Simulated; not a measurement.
# Lu4Ni8, RPBE: a self-consistent calculation at fixed positions

Program: an electronic-structure code (development build), plane waves with its own PAW datasets. The cell is disordered. It was generated, and needn't be a real material.

## Input

Lengths are in Å, energies in eV and positions fractional. Keys for the starting density, mixing and convergence are left out.

```yaml
crystal:
  lattice:
    - [6.193927, 0.29857, 0.291247]
    - [-0.026775, 6.005349, 3.572663]
    - [-0.842401, -0.846998, 4.753188]
  atoms:
    - { symbol: Lu, position: [0.127717, 0.455415, 0.876036] }
    - { symbol: Lu, position: [0.568336, 0.726043, 0.09521] }
    - { symbol: Lu, position: [0.303532, 0.99411, 0.364738] }
    - { symbol: Lu, position: [0.049871, 0.88261, 0.886001] }
    - { symbol: Ni, position: [0.379872, 0.109266, 0.819209] }
    - { symbol: Ni, position: [0.733269, 0.907629, 0.454138] }
    - { symbol: Ni, position: [0.083332, 0.304617, 0.446965] }
    - { symbol: Ni, position: [0.897651, 0.160397, 0.147224] }
    - { symbol: Ni, position: [0.777774, 0.230389, 0.657753] }
    - { symbol: Ni, position: [0.478568, 0.610582, 0.63822] }
    - { symbol: Ni, position: [0.548486, 0.312034, 0.033926] }
    - { symbol: Ni, position: [0.433956, 0.376991, 0.415806] }
kpoints:
  mp_grid: { grid: [3, 3, 4], shift: [0.0, 0.0, 0.0] }
magnetization:
  spin_polarized: false
scf:
  occupations: { method: fermi_dirac }
  lower_state_search: "off"
hamiltonian:
  pseudopotentials: { kind: paw }
  xc: rpbe
basis:
  ecutwfc: 420
```

## Result

- Free energy: -105735.6851 eV per cell, -8811.3071 eV per atom (its zero depends on the PAW datasets)
- Energy extrapolated to zero smearing: -105735.5158 eV per cell
- Valence electrons: 244
- k-points at the start of the run: 19
- Spin: not polarised

Electrons near each atom are the smooth valence density's integral over a sphere (radii in Å: Lu 1.40, Ni 1.38). The spheres may overlap, only waves up to 11 Å⁻¹ are summed, and the values aren't ionic charges.

| Atom | Electrons |
|---|---|
| Lu 1 | 23.05 |
| Lu 2 | 23.08 |
| Lu 3 | 23.30 |
| Lu 4 | 23.08 |
| Ni 5 | 18.03 |
| Ni 6 | 17.65 |
| Ni 7 | 17.98 |
| Ni 8 | 17.98 |
| Ni 9 | 17.73 |
| Ni 10 | 17.88 |
| Ni 11 | 17.97 |
| Ni 12 | 18.06 |

Long-wave Fourier components of the smooth valence density, as its integral over the cell times exp(-iG·r), in electrons:

| h k l | d, Å | Re | Im |
|---|---|---|---|
| 0 1 0 | 6.506 | 15.4 | -32.7 |
| 1 0 0 | 6.110 | -21.9 | -15.6 |
| 1 1 0 | 4.738 | 11.3 | -8.32 |
| 0 1 1 | 4.569 | -5.89 | -2.53 |
| 0 0 1 | 4.531 | 2.74 | 6.91 |
| 1 -1 0 | 4.216 | 22.5 | 22.8 |
| 1 0 -1 | 3.969 | 1.20 | -13.1 |
| 1 -1 -1 | 3.820 | -16.7 | -2.85 |
| 1 1 1 | 3.517 | -11.8 | 14.5 |
| 1 0 1 | 3.380 | 19.7 | 13.6 |
| 0 2 1 | 3.256 | -4.27 | -1.19 |
| 0 2 0 | 3.253 | -11.6 | 25.4 |
| 0 1 -1 | 3.215 | -3.91 | 25.0 |
| 1 1 -1 | 3.076 | 30.9 | 2.37 |

This state isn't known to be the ground state.
